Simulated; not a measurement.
# RbNbO3, a composed functional: a self-consistent calculation at fixed positions

Program: an electronic-structure code (development build), plane waves with its own PAW datasets. The cell is strained, with displaced atoms. It was generated, and needn't be a real material.

## Input

Lengths are in Å, energies in eV and positions fractional. Keys for the starting density, mixing and convergence are left out.

```yaml
crystal:
  lattice:
    - [3.938509, 0.005616, -0.000258]
    - [0.005616, 3.977641, -0.005947]
    - [-0.000278, -0.006402, 4.27423]
  atoms:
    - { symbol: Rb, position: [0.984861, 0.000172, 0.995786], spin: 0.0 }
    - { symbol: Nb, position: [0.493738, 0.492449, 0.52497], spin: 1.0 }
    - { symbol: O, position: [0.494451, 0.497322, 0.94819], spin: 0.0 }
    - { symbol: O, position: [0.500372, 0.99863, 0.482845], spin: 0.0 }
    - { symbol: O, position: [0.992651, 0.497343, 0.484249], spin: 0.0 }
kpoints:
  mp_grid: { grid: [3, 3, 3], shift: [0, 0, 0] }
magnetization:
  spin_polarized: true
scf:
  occupations: { method: fermi_dirac }
hamiltonian:
  pseudopotentials: { kind: paw }
  xc: { preset: r2scan0, exx: 0.284 }
basis:
  ecutwfc: 500
```

## Result

The hybrid ran on the mesh above. Its free energy and density were then corrected to a 5×5×4 mesh, by adding the change that an r2SCAN run showed between the two meshes.

- Free energy: -9550.1250 eV per cell, -1910.0250 eV per atom (its zero depends on the PAW datasets)
- Valence electrons: 40
- k-points at the start of the run: 14
- Spin: collinear, with every site's spin moment under 0.01 μB

Electrons near each atom are the smooth valence density's integral over a sphere (radii in Å: Rb 1.40, Nb 1.40, O 0.95). The spheres may overlap, only waves up to 11 Å⁻¹ are summed, and the values aren't ionic charges.

| Atom | Electrons |
|---|---|
| Rb 1 | 7.57 |
| Nb 2 | 12.00 |
| O 3 | 5.81 |
| O 4 | 5.82 |
| O 5 | 5.84 |

Long-wave Fourier components of the smooth valence density, as the integral over the cell of the density times exp(-iG·r), in electrons:

| h k l | d, Å | Re | Im |
|---|---|---|---|
| 0 0 1 | 4.274 | -8.31 | 2.19 |
| 0 1 0 | 3.978 | -7.87 | -0.54 |
| 1 0 0 | 3.938 | -7.87 | 0.28 |
| 0 1 -1 | 2.916 | 5.96 | 2.69 |
| 0 1 1 | 2.908 | 6.07 | -2.15 |
| 1 0 -1 | 2.897 | 5.85 | 2.59 |
| 1 0 1 | 2.896 | 6.05 | -2.07 |
| 1 1 0 | 2.803 | 5.42 | 0.81 |
| 1 -1 0 | 2.795 | 5.41 | 0.30 |
| 1 1 -1 | 2.346 | 9.08 | -2.56 |
| 1 1 1 | 2.341 | 8.72 | 3.10 |
| 1 -1 1 | 2.341 | 8.85 | 3.27 |
| 1 -1 -1 | 2.337 | 8.88 | -2.39 |
| 0 0 2 | 2.137 | 15.4 | 2.30 |

This state isn't known to be the ground state.
